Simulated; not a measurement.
# Sn4Th4Ni4, PBE: a self-consistent calculation at fixed positions

Program: an electronic-structure code (development build), plane waves with its own PAW datasets. The cell is a known structure type with other elements put in, then strained and with its atoms displaced. It was generated, and needn't be a real material.

## Input

Lengths are in Å, energies in eV and positions fractional. Keys for the starting density, mixing and convergence are left out.

```yaml
crystal:
  lattice:
    - [7.41016, 0.022969, 0.044718]
    - [0.014487, 4.651344, -0.013764]
    - [0.04857, -0.023703, 8.010379]
  atoms:
    - { symbol: Sn, position: [0.31339, 0.246981, 0.411308] }
    - { symbol: Sn, position: [0.196453, 0.761302, 0.911075] }
    - { symbol: Sn, position: [0.796428, 0.279758, 0.088161] }
    - { symbol: Sn, position: [0.704084, 0.782975, 0.584501] }
    - { symbol: Th, position: [0.973495, 0.235151, 0.706094] }
    - { symbol: Th, position: [0.484391, 0.768371, 0.187166] }
    - { symbol: Th, position: [0.505933, 0.279909, 0.787505] }
    - { symbol: Th, position: [0.015866, 0.74964, 0.295278] }
    - { symbol: Ni, position: [0.188864, 0.227349, 0.063491] }
    - { symbol: Ni, position: [0.28641, 0.773677, 0.580869] }
    - { symbol: Ni, position: [0.684829, 0.265757, 0.413038] }
    - { symbol: Ni, position: [0.816956, 0.736918, 0.897491] }
kpoints:
  mp_grid: { grid: [3, 4, 3], shift: [0.5, 0.5, 0.0] }
magnetization:
  spin_polarized: false
scf:
  occupations: { method: fermi_dirac }
  lower_state_search: "off"
hamiltonian:
  pseudopotentials: { kind: paw }
  xc: pbe
basis:
  ecutwfc: 420
```

## Result

- Free energy: -100396.4979 eV per cell, -8366.3748 eV per atom (its zero depends on the PAW datasets)
- Energy extrapolated to zero smearing: -100396.3463 eV per cell
- Valence electrons: 176
- k-points at the start of the run: 18
- Spin: not polarised

Electrons near each atom are the smooth valence density's integral over a sphere (radii in Å: Sn 1.40, Th 1.40, Ni 1.38). The spheres may overlap, only waves up to 11 Å⁻¹ are summed, and the values aren't ionic charges.

| Atom | Electrons |
|---|---|
| Sn 1 | 12.44 |
| Sn 2 | 12.50 |
| Sn 3 | 12.42 |
| Sn 4 | 12.49 |
| Th 5 | 8.54 |
| Th 6 | 8.52 |
| Th 7 | 8.52 |
| Th 8 | 8.50 |
| Ni 9 | 17.55 |
| Ni 10 | 17.49 |
| Ni 11 | 17.50 |
| Ni 12 | 17.56 |

Long-wave Fourier components of the smooth valence density, as its integral over the cell times exp(-iG·r), in electrons:

| h k l | d, Å | Re | Im |
|---|---|---|---|
| 0 0 1 | 8.010 | 0.37 | 3.38 |
| 1 0 0 | 7.410 | 1.89 | -0.52 |
| 1 0 1 | 5.472 | 21.0 | 2.05 |
| 1 0 -1 | 5.407 | 25.2 | -5.43 |
| 0 1 0 | 4.651 | 3.09 | 0.03 |
| 0 1 -1 | 4.033 | 25.4 | -2.39 |
| 0 1 1 | 4.012 | -31.0 | 0.46 |
| 0 0 2 | 4.005 | 28.3 | 3.12 |
| 1 1 0 | 3.951 | 3.82 | -2.64 |
| 1 -1 0 | 3.928 | -2.99 | -12.2 |
| 2 0 0 | 3.705 | -53.3 | -1.22 |
| 1 1 1 | 3.545 | -18.9 | -8.50 |
| 1 -1 1 | 3.543 | 16.9 | 4.14 |
| 1 0 2 | 3.541 | -14.7 | -6.23 |

This state isn't known to be the ground state.
